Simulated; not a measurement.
# Tl3Y3O3, PBE: a self-consistent calculation at fixed positions

Program: an electronic-structure code (development build), plane waves with its own PAW datasets. The cell is a known structure type with other elements put in, then strained and with its atoms displaced. It was generated, and needn't be a real material.

## Input

Lengths are in Å, energies in eV and positions fractional. Keys for the starting density, mixing and convergence are left out.

```yaml
crystal:
  lattice:
    - [3.450344, 6.022787, 0.00493]
    - [-3.410623, 5.999854, 0.019027]
    - [-0.008637, 0.008475, 4.232133]
  atoms:
    - { symbol: Tl, position: [0.330524, 0.331174, 0.493751] }
    - { symbol: Tl, position: [0.661008, 0.666465, 0.497993] }
    - { symbol: "Y", position: [0.575263, 0.425766, 0.993772] }
    - { symbol: "Y", position: [0.416866, 0.000401, 0.002878] }
    - { symbol: "Y", position: [0.987772, 0.581131, 0.994977] }
    - { symbol: Tl, position: [0.000664, 0.009313, 0.972421] }
    - { symbol: O, position: [0.223106, 0.757531, 0.510766] }
    - { symbol: O, position: [0.75627, 0.99671, 0.475728] }
    - { symbol: O, position: [0.996206, 0.23226, 0.514218] }
kpoints:
  mp_grid: { grid: [3, 3, 4], shift: [0.5, 0.5, 0.5] }
magnetization:
  spin_polarized: false
scf:
  occupations: { method: methfessel_paxton, width: 0.0129 }
  lower_state_search: "off"
hamiltonian:
  pseudopotentials: { kind: paw }
  xc: pbe
basis:
  ecutwfc: 420
```

## Result

- Free energy: -47575.0562 eV per cell, -5286.1174 eV per atom (its zero depends on the PAW datasets)
- Energy extrapolated to zero smearing: -47575.0562 eV per cell
- Valence electrons: 90
- k-points at the start of the run: 18
- Spin: not polarised

Electrons near each atom are the smooth valence density's integral over a sphere (radii in Å: Tl 1.40, Y 1.40, O 0.95). The spheres may overlap, only waves up to 11 Å⁻¹ are summed, and the values aren't ionic charges.

| Atom | Electrons |
|---|---|
| Tl 1 | 11.55 |
| Tl 2 | 11.58 |
| Y 3 | 8.93 |
| Y 4 | 8.96 |
| Y 5 | 8.91 |
| Tl 6 | 11.36 |
| O 7 | 5.38 |
| O 8 | 5.38 |
| O 9 | 5.40 |

Long-wave Fourier components of the smooth valence density, as its integral over the cell times exp(-iG·r), in electrons:

| h k l | d, Å | Re | Im |
|---|---|---|---|
| 1 1 0 | 6.011 | -0.30 | -1.06 |
| 1 0 0 | 5.976 | -0.02 | 0.16 |
| 0 1 0 | 5.942 | -0.06 | -0.25 |
| 0 0 1 | 4.232 | -3.44 | 1.48 |
| 2 1 0 | 3.470 | 13.5 | 1.43 |
| 1 1 1 | 3.467 | 6.58 | 0.72 |
| 1 0 -1 | 3.456 | 4.59 | -1.82 |
| 0 1 1 | 3.456 | 5.34 | 0.05 |
| 1 1 -1 | 3.454 | 4.04 | -3.40 |
| 1 0 1 | 3.451 | 5.95 | 2.29 |
| 1 2 0 | 3.450 | 11.8 | -2.28 |
| 0 1 -1 | 3.438 | 5.25 | -0.67 |
| 1 -1 0 | 3.430 | 13.3 | -1.79 |
| 2 2 0 | 3.006 | 6.64 | -0.83 |

This state isn't known to be the ground state.
